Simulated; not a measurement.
# Se6Na4Sn2, a composed functional: a self-consistent calculation at fixed positions

Program: an electronic-structure code (development build), plane waves with its own PAW datasets. The cell is a known structure type with other elements put in, then strained and with its atoms displaced. It was generated, and needn't be a real material.

## Input

Lengths are in Å, energies in eV and positions fractional. Keys for the starting density, mixing and convergence are left out.

```yaml
crystal:
  lattice:
    - [0.008571, 6.800942, -0.004407]
    - [6.498113, -3.392078, 0.02503]
    - [1.551263, 3.407838, -8.286858]
  atoms:
    - { symbol: Se, position: [0.9237, 0.126598, 0.27354] }
    - { symbol: Se, position: [0.077879, 0.876518, 0.723246] }
    - { symbol: Se, position: [0.252035, 0.491305, 0.495271] }
    - { symbol: Se, position: [0.747148, 0.498336, 0.504186] }
    - { symbol: Na, position: [0.220126, 0.303124, 0.870053] }
    - { symbol: Na, position: [0.776868, 0.689439, 0.131033] }
    - { symbol: Sn, position: [0.065023, 0.445311, 0.310615] }
    - { symbol: Sn, position: [0.940268, 0.557282, 0.682375] }
    - { symbol: Na, position: [0.619996, 0.937054, 0.686247] }
    - { symbol: Na, position: [0.380793, 0.073886, 0.318496] }
    - { symbol: Se, position: [0.299717, 0.682089, 0.080163] }
    - { symbol: Se, position: [0.686769, 0.305512, 0.918809] }
kpoints:
  mp_grid: { grid: [3, 3, 2], shift: [0.5, 0.0, 0.5] }
magnetization:
  spin_polarized: false
scf:
  occupations: { method: fermi_dirac }
  lower_state_search: "off"
hamiltonian:
  pseudopotentials: { kind: paw }
  xc: { exchange: { b88: 0.69, pbe: 0.31 }, correlation: lyp }
basis:
  ecutwfc: 420
```

## Result

- Free energy: -50887.9825 eV per cell, -4240.6652 eV per atom (its zero depends on the PAW datasets)
- Energy extrapolated to zero smearing: -50887.9825 eV per cell
- Valence electrons: 160
- k-points at the start of the run: 9
- Spin: not polarised

Electrons near each atom are the smooth valence density's integral over a sphere (radii in Å: Se 1.40, Na 1.40, Sn 1.40). The spheres may overlap, only waves up to 11 Å⁻¹ are summed, and the values aren't ionic charges.

| Atom | Electrons |
|---|---|
| Se 1 | 15.36 |
| Se 2 | 15.33 |
| Se 3 | 15.29 |
| Se 4 | 15.32 |
| Na 5 | 8.11 |
| Na 6 | 8.10 |
| Sn 7 | 13.00 |
| Sn 8 | 12.92 |
| Na 9 | 8.08 |
| Na 10 | 8.08 |
| Se 11 | 15.20 |
| Se 12 | 15.12 |

Long-wave Fourier components of the smooth valence density, as its integral over the cell times exp(-iG·r), in electrons:

| h k l | d, Å | Re | Im |
|---|---|---|---|
| 0 0 1 | 8.290 | -13.7 | -0.17 |
| 0 1 0 | 6.396 | -32.9 | -2.06 |
| 1 0 1 | 5.813 | -21.5 | -0.89 |
| 1 -1 0 | 5.798 | -21.2 | -0.29 |
| 0 1 1 | 5.573 | 5.08 | 1.83 |
| 1 0 0 | 5.502 | 27.4 | -0.82 |
| 1 -1 1 | 5.497 | 29.7 | 0.35 |
| 0 1 -1 | 4.673 | 22.5 | -1.08 |
| 1 0 2 | 4.254 | -29.0 | -2.30 |
| 1 -1 -1 | 4.245 | -31.2 | 0.94 |
| 0 0 2 | 4.145 | -9.57 | -0.63 |
| 1 -1 2 | 3.906 | -4.58 | -0.07 |
| 1 0 -1 | 3.905 | -5.74 | 0.45 |
| 0 1 2 | 3.805 | 4.85 | 0.78 |

This state isn't known to be the ground state.
